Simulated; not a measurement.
# Sr4Bi2, a composed functional: a self-consistent calculation at fixed positions

Program: an electronic-structure code (development build), plane waves with its own PAW datasets. The cell is strained, with displaced atoms. It was generated, and needn't be a real material.

## Input

Lengths are in Å, energies in eV and positions fractional. Keys for the starting density, mixing and convergence are left out.

```yaml
crystal:
  lattice:
    - [-0.064713, 4.955975, 0.057451]
    - [4.880936, -0.064713, 0.034212]
    - [2.347746, 2.344259, -9.020121]
  atoms:
    - { symbol: Sr, position: [0.498243, 0.01967, 0.992513] }
    - { symbol: Sr, position: [0.949074, 0.493975, 0.022965] }
    - { symbol: Sr, position: [0.351178, 0.334158, 0.361035] }
    - { symbol: Sr, position: [0.69242, 0.67254, 0.650376] }
    - { symbol: Bi, position: [0.154059, 0.114966, 0.699205] }
    - { symbol: Bi, position: [0.87284, 0.881507, 0.271056] }
kpoints:
  mp_grid: { grid: [4, 4, 2], shift: [0.0, 0.5, 0.0] }
magnetization:
  spin_polarized: false
scf:
  occupations: { method: gaussian, width: 0.078 }
  lower_state_search: "off"
hamiltonian:
  pseudopotentials: { kind: paw }
  xc: { exchange: r2scan, correlation: pbe }
basis:
  ecutwfc: 500
```

## Result

- Free energy: -39042.4548 eV per cell, -6507.0758 eV per atom (its zero depends on the PAW datasets)
- Energy extrapolated to zero smearing: -39042.4513 eV per cell
- Valence electrons: 70
- k-points at the start of the run: 16
- Spin: not polarised

Electrons near each atom are the smooth valence density's integral over a sphere (radii in Å: Sr 1.40, Bi 1.40). The spheres may overlap, only waves up to 11 Å⁻¹ are summed, and the values aren't ionic charges.

| Atom | Electrons |
|---|---|
| Sr 1 | 8.05 |
| Sr 2 | 8.08 |
| Sr 3 | 8.01 |
| Sr 4 | 7.99 |
| Bi 5 | 13.02 |
| Bi 6 | 13.04 |

Long-wave Fourier components of the smooth valence density, as its integral over the cell times exp(-iG·r), in electrons:

| h k l | d, Å | Re | Im |
|---|---|---|---|
| 0 0 1 | 9.063 | 0.64 | -1.03 |
| 1 0 0 | 4.807 | 7.60 | 1.72 |
| 1 0 1 | 4.751 | 8.43 | 1.83 |
| 0 1 0 | 4.728 | 10.2 | -0.76 |
| 0 1 1 | 4.695 | 5.55 | 1.71 |
| 0 0 2 | 4.532 | -10.0 | -4.83 |
| 1 0 -1 | 3.875 | -7.05 | 4.86 |
| 0 1 -1 | 3.823 | -4.95 | -0.47 |
| 1 0 2 | 3.788 | -7.10 | -4.67 |
| 0 1 2 | 3.770 | -7.51 | -3.53 |
| 1 -1 0 | 3.523 | 18.8 | -5.19 |
| 1 1 1 | 3.431 | 18.0 | -2.41 |
| 1 -1 -1 | 3.291 | -22.1 | -0.80 |
| 1 -1 1 | 3.277 | -17.2 | -0.63 |

This state isn't known to be the ground state.
